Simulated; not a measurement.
# Li2CsIn, PBEsol with spin-orbit coupling: a self-consistent calculation at fixed positions

Program: an electronic-structure code (development build), plane waves with its own PAW datasets. The cell is a known structure type with other elements put in, then strained and with its atoms displaced. It was generated, and needn't be a real material.

## Input

Lengths are in Å, energies in eV and positions fractional. Keys for the starting density, mixing and convergence are left out.

```yaml
crystal:
  lattice:
    - [0.062254, 3.818974, 3.603039]
    - [3.806985, 0.003453, 3.66184]
    - [3.704459, 3.775248, 0.10598]
  atoms:
    - { symbol: Li, position: [0.224456, 0.263692, 0.210274] }
    - { symbol: Li, position: [0.745556, 0.737672, 0.761153] }
    - { symbol: Cs, position: [0.490799, 0.501469, 0.482727] }
    - { symbol: In, position: [0.0467, 0.956469, 0.025458] }
kpoints:
  mp_grid: { grid: [4, 4, 4], shift: [0.0, 0.0, 0.5] }
magnetization:
  noncollinear: true
  spin_orbit: true
scf:
  occupations: { method: fermi_dirac, width: 0.0235 }
hamiltonian:
  pseudopotentials: { kind: paw_fr }
  xc: pbesol
basis:
  ecutwfc: 420
```

## Result

- Free energy: -11522.1652 eV per cell, -2880.5413 eV per atom (its zero depends on the PAW datasets)
- Energy extrapolated to zero smearing: -11522.1608 eV per cell
- Valence electrons: 28
- k-points at the start of the run: 32
- Spin: spinor wavefunctions, with every site's spin moment under 0.01 μB

Electrons near each atom are the smooth valence density's integral over a sphere (radii in Å: Li 1.40, Cs 1.40, In 1.40). The spheres may overlap, only waves up to 11 Å⁻¹ are summed, and the values aren't ionic charges.

| Atom | Electrons |
|---|---|
| Li 1 | 2.54 |
| Li 2 | 2.53 |
| Cs 3 | 6.75 |
| In 4 | 11.47 |

Long-wave Fourier components of the smooth valence density, as its integral over the cell times exp(-iG·r), in electrons:

| h k l | d, Å | Re | Im |
|---|---|---|---|
| 1 1 1 | 4.337 | 3.97 | -2.66 |
| 0 1 0 | 4.330 | 3.99 | 2.69 |
| 1 0 0 | 4.234 | 4.61 | -3.07 |
| 0 0 1 | 4.169 | 5.35 | -2.00 |
| 1 0 1 | 3.795 | 8.50 | -4.04 |
| 0 1 1 | 3.721 | 9.05 | 1.09 |
| 1 1 0 | 3.576 | 8.79 | -0.34 |
| 1 -1 0 | 2.672 | 11.2 | -3.09 |
| 1 1 2 | 2.642 | 11.4 | -0.76 |
| 1 2 1 | 2.639 | 12.0 | 1.51 |
| 2 1 1 | 2.620 | 11.0 | -1.64 |
| 0 1 -1 | 2.586 | 11.2 | 2.17 |
| 1 0 -1 | 2.522 | 11.5 | -0.93 |
| 2 1 2 | 2.283 | 4.27 | -3.36 |

This state isn't known to be the ground state.
